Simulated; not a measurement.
# Mg2Si8Os6, r2SCAN: a self-consistent calculation at fixed positions

Program: an electronic-structure code (development build), plane waves with its own PAW datasets. The cell is a known structure type with other elements put in, at an estimated volume. It was generated, and needn't be a real material.

## Input

Lengths are in Å, energies in eV and positions fractional. Keys for the starting density, mixing and convergence are left out.

```yaml
crystal:
  lattice:
    - [3.330447, 0.0, 0.0]
    - [1.665223, -6.779691, 0.0]
    - [0.0, 0.0, -11.157135]
  atoms:
    - { symbol: Mg, position: [0.5, 0.0, 0.0] }
    - { symbol: Mg, position: [0.5, 0.0, 0.5] }
    - { symbol: Si, position: [0.156, 0.688, 0.891] }
    - { symbol: Si, position: [0.844, 0.312, 0.391] }
    - { symbol: Si, position: [0.844, 0.312, 0.109] }
    - { symbol: Si, position: [0.156, 0.688, 0.609] }
    - { symbol: Si, position: [0.377, 0.246, 0.75] }
    - { symbol: Si, position: [0.623, 0.754, 0.25] }
    - { symbol: Os, position: [0.0149, 0.9702, 0.75] }
    - { symbol: Os, position: [0.9851, 0.0298, 0.25] }
    - { symbol: Si, position: [0.655, 0.69, 0.75] }
    - { symbol: Si, position: [0.345, 0.31, 0.25] }
    - { symbol: Os, position: [0.2002, 0.5996, 0.3927] }
    - { symbol: Os, position: [0.7998, 0.4004, 0.8927] }
    - { symbol: Os, position: [0.7998, 0.4004, 0.6073] }
    - { symbol: Os, position: [0.2002, 0.5996, 0.1073] }
kpoints:
  mp_grid: { grid: [6, 3, 2], shift: [0.5, 0.0, 0.0] }
magnetization:
  spin_polarized: false
scf:
  occupations: { method: fermi_dirac }
  lower_state_search: "off"
hamiltonian:
  pseudopotentials: { kind: paw }
  xc: r2scan
basis:
  ecutwfc: 500
```

## Result

- Free energy: -77350.1137 eV per cell, -4834.3821 eV per atom (its zero depends on the PAW datasets)
- Energy extrapolated to zero smearing: -77349.9454 eV per cell
- Valence electrons: 148
- k-points at the start of the run: 18
- Spin: not polarised

Electrons near each atom are the smooth valence density's integral over a sphere (radii in Å: Mg 1.40, Si 1.40, Os 1.40). The spheres may overlap, only waves up to 11 Å⁻¹ are summed, and the values aren't ionic charges.

| Atom | Electrons |
|---|---|
| Mg 1 | 8.71 |
| Mg 2 | 8.71 |
| Si 3 | 3.96 |
| Si 4 | 3.96 |
| Si 5 | 3.96 |
| Si 6 | 3.96 |
| Si 7 | 3.77 |
| Si 8 | 3.77 |
| Os 9 | 15.02 |
| Os 10 | 15.02 |
| Si 11 | 4.31 |
| Si 12 | 4.31 |
| Os 13 | 14.92 |
| Os 14 | 14.92 |
| Os 15 | 14.92 |
| Os 16 | 14.92 |

Long-wave Fourier components of the smooth valence density, as its integral over the cell times exp(-iG·r), in electrons:

| h k l | d, Å | Re | Im |
|---|---|---|---|
| 0 1 0 | 6.780 | -6.90 | 0.00 |
| 0 1 1 | 5.794 | 8.64 | 0.00 |
| 0 1 -1 | 5.794 | -8.64 | 0.00 |
| 0 0 2 | 5.579 | -6.49 | 0.00 |
| 0 1 2 | 4.308 | -15.3 | 0.00 |
| 0 1 -2 | 4.308 | -15.3 | 0.00 |
| 0 2 0 | 3.390 | 37.6 | 0.00 |
| 0 1 3 | 3.261 | 20.1 | 0.00 |
| 0 1 -3 | 3.261 | -20.1 | 0.00 |
| 0 2 1 | 3.243 | -26.3 | 0.00 |
| 0 2 -1 | 3.243 | 26.3 | 0.00 |
| 1 0 0 | 3.234 | 16.8 | 0.00 |
| 1 1 0 | 3.234 | 16.8 | 0.00 |
| 1 0 1 | 3.106 | -18.5 | 0.00 |

This state isn't known to be the ground state.
